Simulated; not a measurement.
# AsSr, PBE: a self-consistent calculation at fixed positions

Program: an electronic-structure code (development build), plane waves with its own PAW datasets. The system is an isolated atom, molecule or cluster in a periodic box.

## Input

Lengths are in Å, energies in eV and positions fractional. Keys for the starting density, mixing and convergence are left out.

```yaml
crystal:
  lattice:
    - [10.571637, 0.0, 0.0]
    - [0.0, 8.539657, 0.0]
    - [0.0, 0.0, 8.676449]
  atoms:
    - { symbol: As, position: [0.643327, 0.622973, 0.772255] }
    - { symbol: Sr, position: [0.302958, 0.483728, 0.876373] }
kpoints:
  mp_grid: { grid: [1, 1, 1], shift: [0.0, 0.0, 0.0] }
magnetization:
  spin_polarized: false
scf:
  occupations: { method: fermi_dirac }
  lower_state_search: "off"
hamiltonian:
  pseudopotentials: { kind: paw }
  xc: pbe
basis:
  ecutwfc: 420
```

## Result

- Free energy: -8395.9711 eV per cell, -4197.9855 eV per atom (its zero depends on the PAW datasets)
- Energy extrapolated to zero smearing: -8395.7737 eV per cell
- Valence electrons: 25
- k-points at the start of the run: 1
- Spin: not polarised

Electrons near each atom are the smooth valence density's integral over a sphere (radii in Å: As 1.40, Sr 1.40). The spheres may overlap, only waves up to 11 Å⁻¹ are summed, and the values aren't ionic charges.

| Atom | Electrons |
|---|---|
| As 1 | 13.53 |
| Sr 2 | 7.86 |

Long-wave Fourier components of the smooth valence density, as its integral over the cell times exp(-iG·r), in electrons:

| h k l | d, Å | Re | Im |
|---|---|---|---|
| 1 0 0 | 10.572 | -12.1 | 3.24 |
| 0 0 1 | 8.676 | 8.05 | 20.2 |
| 0 1 0 | 8.540 | -18.7 | 9.19 |
| 1 0 1 | 6.707 | -8.53 | -14.1 |
| 1 0 -1 | 6.707 | 2.44 | 6.62 |
| 1 1 0 | 6.643 | 0.51 | -6.16 |
| 1 -1 0 | 6.643 | 17.0 | 5.39 |
| 0 1 1 | 6.086 | -15.5 | -14.1 |
| 0 1 -1 | 6.086 | 2.07 | 15.7 |
| 2 0 0 | 5.286 | -8.38 | -8.25 |
| 1 1 1 | 5.275 | 8.96 | 3.03 |
| 1 1 -1 | 5.275 | -6.99 | 3.14 |
| 1 -1 1 | 5.275 | 1.04 | 19.3 |
| 1 -1 -1 | 5.275 | 6.87 | -10.5 |

This state isn't known to be the ground state.
